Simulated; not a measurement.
# Ca2SeP, revPBE: a self-consistent calculation at fixed positions

Program: an electronic-structure code (development build), plane waves with its own PAW datasets. The cell is a known structure type with other elements put in, at an estimated volume. It was generated, and needn't be a real material.

## Input

Lengths are in Å, energies in eV and positions fractional. Keys for the starting density, mixing and convergence are left out.

```yaml
crystal:
  lattice:
    - [4.043432, 0.0, 0.0]
    - [-2.021716, 3.501715, 0.0]
    - [-2.021716, 1.167238, 6.939195]
  atoms:
    - { symbol: Ca, position: [0.2297, 0.7703, 0.6891] }
    - { symbol: Ca, position: [0.7703, 0.2297, 0.3109] }
    - { symbol: Se, position: [0.0, 0.0, 0.0] }
    - { symbol: P, position: [0.5, 0.5, 0.5] }
kpoints:
  mp_grid: { grid: [5, 5, 3], shift: [0.0, 0.0, 0.0] }
magnetization:
  spin_polarized: false
scf:
  occupations: { method: fermi_dirac }
  lower_state_search: "off"
hamiltonian:
  pseudopotentials: { kind: paw }
  xc: revpbe
basis:
  ecutwfc: 420
```

## Result

- Free energy: -9875.4955 eV per cell, -2468.8739 eV per atom (its zero depends on the PAW datasets)
- Energy extrapolated to zero smearing: -9875.4319 eV per cell
- Valence electrons: 41
- k-points at the start of the run: 24
- Spin: not polarised

Electrons near each atom are the smooth valence density's integral over a sphere (radii in Å: Ca 1.40, Se 1.40, P 1.39). The spheres may overlap, only waves up to 11 Å⁻¹ are summed, and the values aren't ionic charges.

| Atom | Electrons |
|---|---|
| Ca 1 | 8.57 |
| Ca 2 | 8.57 |
| Se 3 | 14.88 |
| P 4 | 4.72 |

Long-wave Fourier components of the smooth valence density, as its integral over the cell times exp(-iG·r), in electrons:

| h k l | d, Å | Re | Im |
|---|---|---|---|
| 0 0 1 | 6.939 | 4.05 | 0.00 |
| 0 0 2 | 3.470 | 5.38 | 0.00 |
| 1 0 0 | 3.453 | 11.0 | 0.00 |
| 1 -1 -1 | 3.453 | 11.0 | 0.00 |
| 0 1 0 | 3.453 | 11.0 | 0.00 |
| 1 0 -1 | 3.319 | 2.12 | 0.00 |
| 0 1 1 | 3.319 | 2.12 | 0.00 |
| 1 -1 0 | 3.319 | 2.12 | 0.00 |
| 1 0 1 | 2.905 | 21.9 | 0.00 |
| 1 -1 -2 | 2.905 | 21.9 | 0.00 |
| 0 1 -1 | 2.905 | 21.9 | 0.00 |
| 1 0 -2 | 2.680 | 14.7 | 0.00 |
| 0 1 2 | 2.680 | 14.7 | 0.00 |
| 1 -1 1 | 2.680 | 14.7 | 0.00 |

This state isn't known to be the ground state.
